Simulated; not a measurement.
# Ga2O8Se2, r2SCAN: a self-consistent calculation at fixed positions

Program: an electronic-structure code (development build), plane waves with its own PAW datasets. The cell is a known structure type with other elements put in, then strained and with its atoms displaced. It was generated, and needn't be a real material.

## Input

Lengths are in Å, energies in eV and positions fractional. Keys for the starting density, mixing and convergence are left out.

```yaml
crystal:
  lattice:
    - [2.75225, 4.176669, -0.005732]
    - [2.752652, -4.176934, -0.001017]
    - [0.008298, 0.003811, -6.771167]
  atoms:
    - { symbol: Ga, position: [0.98486, 0.013206, 0.995598] }
    - { symbol: Ga, position: [0.979532, 0.974185, 0.511532] }
    - { symbol: O, position: [0.262758, 0.776828, 0.007053] }
    - { symbol: O, position: [0.739958, 0.271814, 0.487599] }
    - { symbol: O, position: [0.774094, 0.261461, 0.017451] }
    - { symbol: O, position: [0.232091, 0.755819, 0.509904] }
    - { symbol: Se, position: [0.361014, 0.643151, 0.764356] }
    - { symbol: Se, position: [0.650004, 0.365563, 0.242535] }
    - { symbol: O, position: [0.74595, 0.806098, 0.771041] }
    - { symbol: O, position: [0.264525, 0.200968, 0.254926] }
    - { symbol: O, position: [0.765959, 0.718229, 0.253661] }
    - { symbol: O, position: [0.204445, 0.274052, 0.741945] }
kpoints:
  mp_grid: { grid: [4, 4, 3], shift: [0.5, 0.5, 0.0] }
magnetization:
  spin_polarized: false
scf:
  occupations: { method: fermi_dirac, width: 0.0262 }
  lower_state_search: "off"
hamiltonian:
  pseudopotentials: { kind: paw }
  xc: r2scan
basis:
  ecutwfc: 500
```

## Result

- Free energy: -23072.9947 eV per cell, -1922.7496 eV per atom (its zero depends on the PAW datasets)
- Energy extrapolated to zero smearing: -23072.9906 eV per cell
- Valence electrons: 106
- k-points at the start of the run: 24
- Spin: not polarised

Electrons near each atom are the smooth valence density's integral over a sphere (radii in Å: Ga 1.40, O 0.95, Se 1.40). The spheres may overlap, only waves up to 11 Å⁻¹ are summed, and the values aren't ionic charges.

| Atom | Electrons |
|---|---|
| Ga 1 | 12.16 |
| Ga 2 | 11.94 |
| O 3 | 5.56 |
| O 4 | 5.56 |
| O 5 | 5.68 |
| O 6 | 5.57 |
| Se 7 | 16.16 |
| Se 8 | 16.83 |
| O 9 | 5.78 |
| O 10 | 5.68 |
| O 11 | 5.84 |
| O 12 | 5.79 |

Long-wave Fourier components of the smooth valence density, as its integral over the cell times exp(-iG·r), in electrons:

| h k l | d, Å | Re | Im |
|---|---|---|---|
| 0 0 1 | 6.771 | 2.08 | 0.15 |
| 0 1 0 | 4.597 | 6.06 | 1.26 |
| 1 0 0 | 4.596 | 7.27 | 2.84 |
| 1 -1 0 | 4.177 | 13.5 | 0.21 |
| 1 0 1 | 3.808 | 18.5 | 1.79 |
| 0 1 1 | 3.806 | -18.6 | 0.85 |
| 0 1 -1 | 3.801 | 19.2 | -3.17 |
| 1 0 -1 | 3.798 | -20.3 | -1.39 |
| 1 -1 1 | 3.557 | -30.0 | 6.15 |
| 1 -1 -1 | 3.553 | 29.2 | 2.69 |
| 0 0 2 | 3.386 | -3.50 | 0.11 |
| 1 1 0 | 2.752 | 36.5 | -1.13 |
| 1 0 2 | 2.729 | 28.5 | -0.51 |
| 0 1 2 | 2.728 | 25.7 | -0.20 |

This state isn't known to be the ground state.
